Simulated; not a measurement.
# Ba2CuWO6, PBE: a self-consistent calculation at fixed positions

Program: an electronic-structure code (development build), plane waves with its own PAW datasets. The cell is a slab in vacuum. It was generated, and needn't be a real material.

## Input

Lengths are in Å, energies in eV and positions fractional. Keys for the starting density, mixing and convergence are left out.

```yaml
crystal:
  lattice:
    - [5.807916, 0.0, 0.0]
    - [-0.539463, 5.789014, 0.0]
    - [0.0, 0.0, 11.013104]
  atoms:
    - { symbol: Ba, position: [0.630275, 0.147988, 0.271089] }
    - { symbol: Ba, position: [0.133383, 0.631918, 0.268919] }
    - { symbol: Cu, position: [0.121685, 0.128716, 0.095243] }
    - { symbol: W, position: [0.649079, 0.632549, 0.094131] }
    - { symbol: O, position: [0.396404, 0.408375, 0.102878] }
    - { symbol: O, position: [0.643105, 0.636851, 0.272642] }
    - { symbol: O, position: [0.885561, 0.887901, 0.081685] }
    - { symbol: O, position: [0.110478, 0.08946, 0.284882] }
    - { symbol: O, position: [0.851768, 0.425645, 0.095175] }
    - { symbol: O, position: [0.40747, 0.864852, 0.091201] }
kpoints:
  mp_grid: { grid: [3, 3, 1], shift: [0.5, 0.5, 0.0] }
magnetization:
  spin_polarized: false
scf:
  occupations: { method: gaussian, width: 0.0122 }
  lower_state_search: "off"
hamiltonian:
  pseudopotentials: { kind: paw }
  xc: pbe
basis:
  ecutwfc: 420
```

## Result

- Free energy: -32316.4788 eV per cell, -3231.6479 eV per atom (its zero depends on the PAW datasets)
- Energy extrapolated to zero smearing: -32316.4780 eV per cell
- Valence electrons: 89
- k-points at the start of the run: 5
- Spin: not polarised

Electrons near each atom are the smooth valence density's integral over a sphere (radii in Å: Ba 1.40, Cu 1.40, W 1.40, O 0.95). The spheres may overlap, only waves up to 11 Å⁻¹ are summed, and the values aren't ionic charges.

| Atom | Electrons |
|---|---|
| Ba 1 | 7.35 |
| Ba 2 | 7.36 |
| Cu 3 | 18.46 |
| W 4 | 13.43 |
| O 5 | 5.69 |
| O 6 | 5.63 |
| O 7 | 5.68 |
| O 8 | 5.51 |
| O 9 | 5.79 |
| O 10 | 5.58 |

Long-wave Fourier components of the smooth valence density, as its integral over the cell times exp(-iG·r), in electrons:

| h k l | d, Å | Re | Im |
|---|---|---|---|
| 0 0 1 | 11.013 | 41.8 | -60.5 |
| 0 1 0 | 5.789 | 3.52 | -1.20 |
| 1 0 0 | 5.783 | 5.13 | -0.76 |
| 0 0 2 | 5.507 | -4.90 | -39.4 |
| 0 1 1 | 5.124 | 1.39 | -2.94 |
| 0 1 -1 | 5.124 | 3.15 | 0.39 |
| 1 0 1 | 5.120 | 2.85 | -3.83 |
| 1 0 -1 | 5.120 | 3.94 | 1.88 |
| 1 -1 0 | 4.295 | 26.0 | -2.24 |
| 1 -1 1 | 4.002 | 18.6 | -14.8 |
| 1 -1 -1 | 4.002 | 22.2 | 14.2 |
| 0 1 2 | 3.990 | -0.59 | -2.50 |
| 0 1 -2 | 3.990 | 4.64 | 0.66 |
| 1 0 2 | 3.988 | -0.15 | -4.02 |

This state isn't known to be the ground state.
